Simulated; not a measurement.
# Ta4Se8Ga, a composed functional: a self-consistent calculation at fixed positions

Program: an electronic-structure code (development build), plane waves with its own PAW datasets. The cell is disordered. It was generated, and needn't be a real material.

## Input

Lengths are in Å, energies in eV and positions fractional. Keys for the starting density, mixing and convergence are left out.

```yaml
crystal:
  lattice:
    - [6.483662, -1.339249, 0.317241]
    - [1.352111, 7.338748, 0.126613]
    - [-0.11089, -0.152925, 5.976253]
  atoms:
    - { symbol: Ta, position: [0.759806, 0.803263, 0.231898] }
    - { symbol: Ta, position: [0.445348, 0.484408, 0.26804] }
    - { symbol: Ta, position: [0.567643, 0.138705, 0.990137] }
    - { symbol: Ta, position: [0.480166, 0.7506, 0.772644] }
    - { symbol: Se, position: [0.317189, 0.379936, 0.724468] }
    - { symbol: Se, position: [0.997457, 0.36507, 0.296234] }
    - { symbol: Se, position: [0.925035, 0.814621, 0.782571] }
    - { symbol: Se, position: [0.127311, 0.597173, 0.005847] }
    - { symbol: Se, position: [0.688159, 0.315834, 0.57548] }
    - { symbol: Se, position: [0.938556, 0.069738, 0.509995] }
    - { symbol: Se, position: [0.313219, 0.126067, 0.407015] }
    - { symbol: Se, position: [0.771182, 0.490781, 0.927899] }
    - { symbol: Ga, position: [0.131912, 0.705157, 0.438626] }
kpoints:
  mp_grid: { grid: [3, 3, 3], shift: [0.5, 0.5, 0.5] }
magnetization:
  spin_polarized: false
scf:
  occupations: { method: fermi_dirac }
  lower_state_search: "off"
hamiltonian:
  pseudopotentials: { kind: paw }
  xc: { exchange: { b88: 0.1, rpw86: 0.9 }, correlation: pbesol }
basis:
  ecutwfc: 420
```

## Result

- Free energy: -87921.6021 eV per cell, -6763.2002 eV per atom (its zero depends on the PAW datasets)
- Energy extrapolated to zero smearing: -87921.4057 eV per cell
- Valence electrons: 193
- k-points at the start of the run: 14
- Spin: not polarised

Electrons near each atom are the smooth valence density's integral over a sphere (radii in Å: Ta 1.40, Se 1.40, Ga 1.40). The spheres may overlap, only waves up to 11 Å⁻¹ are summed, and the values aren't ionic charges.

| Atom | Electrons |
|---|---|
| Ta 1 | 10.84 |
| Ta 2 | 10.89 |
| Ta 3 | 10.77 |
| Ta 4 | 10.76 |
| Se 5 | 15.05 |
| Se 6 | 15.07 |
| Se 7 | 15.13 |
| Se 8 | 15.24 |
| Se 9 | 15.17 |
| Se 10 | 15.13 |
| Se 11 | 14.93 |
| Se 12 | 15.16 |
| Ga 13 | 12.02 |

Long-wave Fourier components of the smooth valence density, as its integral over the cell times exp(-iG·r), in electrons:

| h k l | d, Å | Re | Im |
|---|---|---|---|
| 0 1 0 | 7.461 | -27.4 | -6.49 |
| 1 0 0 | 6.623 | 13.2 | 4.77 |
| 0 0 1 | 5.975 | -13.8 | 5.19 |
| 1 -1 0 | 5.004 | 1.89 | -11.0 |
| 1 1 0 | 4.904 | 1.21 | 26.7 |
| 0 1 -1 | 4.689 | -14.3 | 24.3 |
| 0 1 1 | 4.639 | -30.6 | 23.3 |
| 1 0 1 | 4.515 | -17.1 | 3.19 |
| 1 0 -1 | 4.362 | -0.15 | 20.7 |
| 1 -1 1 | 3.901 | -6.56 | 4.71 |
| 1 1 1 | 3.826 | -34.1 | 22.1 |
| 1 -1 -1 | 3.775 | -24.4 | -11.5 |
| 1 1 -1 | 3.757 | -10.6 | -6.51 |
| 0 2 0 | 3.731 | -9.71 | 3.86 |

This state isn't known to be the ground state.
